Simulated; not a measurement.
# ThCl6Cs2, a composed functional: a self-consistent calculation at fixed positions

Program: an electronic-structure code (development build), plane waves with its own PAW datasets. The cell is a known structure type with other elements put in, at an estimated volume, with no exact symmetry. It was generated, and needn't be a real material.

## Input

Lengths are in Å, energies in eV and positions fractional. Keys for the starting density, mixing and convergence are left out.

```yaml
crystal:
  lattice:
    - [7.73534507, -0.01335703, 0.05652627]
    - [-3.87924013, 6.67732039, -0.02164657]
    - [0.04482636, 0.00605858, 6.16070966]
  atoms:
    - { symbol: Th, position: [0.001893, 0.009876, 0.012198] }
    - { symbol: Cl, position: [0.191801, 0.821342, 0.234867] }
    - { symbol: Cl, position: [0.197098, 0.37127, 0.266872] }
    - { symbol: Cl, position: [0.63926, 0.832849, 0.253492] }
    - { symbol: Cl, position: [0.831409, 0.176645, 0.748099] }
    - { symbol: Cl, position: [0.371765, 0.176448, 0.732747] }
    - { symbol: Cl, position: [0.852171, 0.637109, 0.738456] }
    - { symbol: Cs, position: [0.343141, 0.661617, 0.737853] }
    - { symbol: Cs, position: [0.65749, 0.346729, 0.272323] }
kpoints:
  mp_grid: { grid: [3, 3, 3], shift: [0.0, 0.5, 0.0] }
magnetization:
  spin_polarized: false
scf:
  occupations: { method: fermi_dirac, width: 0.0367 }
  lower_state_search: "off"
hamiltonian:
  pseudopotentials: { kind: paw }
  xc: { exchange: r2scan, correlation: pbe }
basis:
  ecutwfc: 500
```

## Result

- Free energy: -31136.2794 eV per cell, -3459.5866 eV per atom (its zero depends on the PAW datasets)
- Energy extrapolated to zero smearing: -31136.2794 eV per cell
- Valence electrons: 72
- k-points at the start of the run: 14
- Spin: not polarised

Electrons near each atom are the smooth valence density's integral over a sphere (radii in Å: Th 1.40, Cl 1.28, Cs 1.40). The spheres may overlap, only waves up to 11 Å⁻¹ are summed, and the values aren't ionic charges.

| Atom | Electrons |
|---|---|
| Th 1 | 8.23 |
| Cl 2 | 6.22 |
| Cl 3 | 6.22 |
| Cl 4 | 6.23 |
| Cl 5 | 6.23 |
| Cl 6 | 6.21 |
| Cl 7 | 6.21 |
| Cs 8 | 6.69 |
| Cs 9 | 6.69 |

Long-wave Fourier components of the smooth valence density, as its integral over the cell times exp(-iG·r), in electrons:

| h k l | d, Å | Re | Im |
|---|---|---|---|
| 1 -1 0 | 6.702 | 4.12 | 0.25 |
| 1 0 0 | 6.681 | 4.02 | -1.12 |
| 0 1 0 | 6.671 | 4.27 | -0.25 |
| 0 0 1 | 6.160 | 5.67 | -0.51 |
| 1 -1 1 | 4.562 | 8.01 | -0.86 |
| 1 0 1 | 4.560 | 5.39 | 1.01 |
| 0 1 1 | 4.530 | 9.81 | 0.56 |
| 0 1 -1 | 4.521 | 5.60 | 1.21 |
| 1 -1 -1 | 4.509 | 4.15 | 1.97 |
| 1 0 -1 | 4.499 | 9.43 | -1.65 |
| 2 -1 0 | 3.867 | 5.41 | -0.41 |
| 1 -2 0 | 3.861 | 5.68 | 3.02 |
| 1 1 0 | 3.849 | 5.63 | 0.96 |
| 2 -2 0 | 3.351 | -14.7 | 2.21 |

This state isn't known to be the ground state.
